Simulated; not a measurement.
# SNO3, r2SCANh: a self-consistent calculation at fixed positions

Program: an electronic-structure code (development build), plane waves with its own PAW datasets. The cell is a known structure type with other elements put in, at an estimated volume. It was generated, and needn't be a real material.

## Input

Lengths are in Å, energies in eV and positions fractional. Keys for the starting density, mixing and convergence are left out.

```yaml
crystal:
  lattice:
    - [2.48985, 1.437515, 2.769828]
    - [-2.48985, 1.437515, 2.769828]
    - [0.0, -2.87503, 2.769828]
  atoms:
    - { symbol: S, position: [0.0, 0.0, 0.0] }
    - { symbol: "N", position: [0.405, 0.405, 0.405] }
    - { symbol: O, position: [0.565, 0.172, 0.565] }
    - { symbol: O, position: [0.565, 0.565, 0.172] }
    - { symbol: O, position: [0.172, 0.565, 0.565] }
kpoints:
  mp_grid: { grid: [3, 3, 3], shift: [0, 0, 0] }
magnetization:
  spin_polarized: false
scf:
  occupations: { method: fermi_dirac, width: 0.0302 }
hamiltonian:
  pseudopotentials: { kind: paw }
  xc: r2scanh
basis:
  ecutwfc: 500
```

## Result

The hybrid ran on the mesh above. Its free energy and density were then corrected to a 5×5×5 mesh, by adding the change that an r2SCAN run showed between the two meshes.

- Free energy: -2981.6921 eV per cell, -596.3384 eV per atom (its zero depends on the PAW datasets)
- Valence electrons: 29
- k-points at the start of the run: 6
- Spin: not polarised

Electrons near each atom are the smooth valence density's integral over a sphere (radii in Å: S 1.32, N 1.02, O 0.95). The spheres may overlap, only waves up to 11 Å⁻¹ are summed, and the values aren't ionic charges.

| Atom | Electrons |
|---|---|
| S 1 | 4.67 |
| N 2 | 7.96 |
| O 3 | 6.21 |
| O 4 | 6.21 |
| O 5 | 6.21 |

Long-wave Fourier components of the smooth valence density, as its integral over the cell times exp(-iG·r), in electrons:

| h k l | d, Å | Re | Im |
|---|---|---|---|
| 0 1 0 | 3.828 | -6.15 | -2.37 |
| 1 0 0 | 3.828 | -6.15 | -2.37 |
| 0 0 1 | 3.828 | -6.15 | -2.37 |
| 1 1 0 | 2.992 | 5.66 | 8.16 |
| 0 1 1 | 2.992 | 5.66 | 8.16 |
| 1 0 1 | 2.992 | 5.66 | 8.16 |
| 1 1 1 | 2.770 | -1.58 | -14.6 |
| 1 -1 0 | 2.490 | 1.93 | 0.00 |
| 0 1 -1 | 2.490 | 1.93 | 0.00 |
| 1 0 -1 | 2.490 | 1.93 | 0.00 |
| 1 1 -1 | 2.087 | 5.56 | -5.93 |
| 1 -1 1 | 2.087 | 5.56 | -5.93 |
| 1 -1 -1 | 2.087 | 5.56 | 5.93 |
| 0 2 0 | 1.914 | 3.68 | -4.87 |

This state isn't known to be the ground state.
